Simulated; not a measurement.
# SnTmAu, PBE: a self-consistent calculation at fixed positions

Program: an electronic-structure code (development build), plane waves with its own PAW datasets. The cell is a known structure type with other elements put in, then strained and with its atoms displaced. It was generated, and needn't be a real material.

## Input

Lengths are in Å, energies in eV and positions fractional. Keys for the starting density, mixing and convergence are left out.

```yaml
crystal:
  lattice:
    - [0.09389, 3.437056, 3.296975]
    - [3.326247, 0.084526, 3.306339]
    - [3.283553, 3.403727, 0.12722]
  atoms:
    - { symbol: Sn, position: [0.997657, 0.014355, 0.960387] }
    - { symbol: Tm, position: [0.42659, 0.578302, 0.494009], spin: 2.0 }
    - { symbol: Au, position: [0.255135, 0.274679, 0.278213] }
kpoints:
  mp_grid: { grid: [5, 5, 5], shift: [0.0, 0.0, 0.0] }
magnetization:
  spin_polarized: true
scf:
  occupations: { method: methfessel_paxton, width: 0.0109 }
hamiltonian:
  pseudopotentials: { kind: paw }
  xc: pbe
basis:
  ecutwfc: 420
```

## Result

- Free energy: -32086.3959 eV per cell, -10695.4653 eV per atom (its zero depends on the PAW datasets)
- Energy extrapolated to zero smearing: -32086.3959 eV per cell
- Valence electrons: 56
- k-points at the start of the run: 63
- Spin: collinear
- Total spin moment of the cell: about 1.5 μB

Electrons near each atom are the smooth valence density's integral over a sphere (radii in Å: Sn 1.40, Tm 1.40, Au 1.40). The spheres may overlap, only waves up to 11 Å⁻¹ are summed, and the values aren't ionic charges. The spin moments are the program's own, from other spheres that don't overlap.

| Atom | Electrons | Spin moment, μB |
|---|---|---|
| Sn 1 | 12.45 | 0.01 |
| Tm 2 | 20.98 | 1.43 |
| Au 3 | 18.16 | 0.01 |

Long-wave Fourier components of the smooth valence density, as its integral over the cell times exp(-iG·r), in electrons:

| h k l | d, Å | Re | Im |
|---|---|---|---|
| 1 1 1 | 3.917 | -3.08 | 14.8 |
| 0 1 0 | 3.788 | -8.00 | -6.25 |
| 1 0 0 | 3.768 | -6.57 | -21.6 |
| 0 0 1 | 3.718 | -10.6 | -11.8 |
| 1 0 1 | 3.376 | 10.8 | 13.0 |
| 0 1 1 | 3.256 | 11.5 | -1.76 |
| 1 1 0 | 3.234 | 12.8 | 1.15 |
| 2 1 1 | 2.378 | 26.7 | 3.80 |
| 1 1 2 | 2.361 | 26.9 | -1.43 |
| 1 2 1 | 2.344 | 25.7 | -10.1 |
| 1 -1 0 | 2.327 | 22.7 | 12.5 |
| 0 1 -1 | 2.296 | 25.7 | -8.46 |
| 1 0 -1 | 2.248 | 25.9 | 5.15 |
| 2 1 2 | 2.058 | -9.62 | -9.57 |

This state isn't known to be the ground state. An open f shell has many self-consistent states, and a run often ends in a higher one.
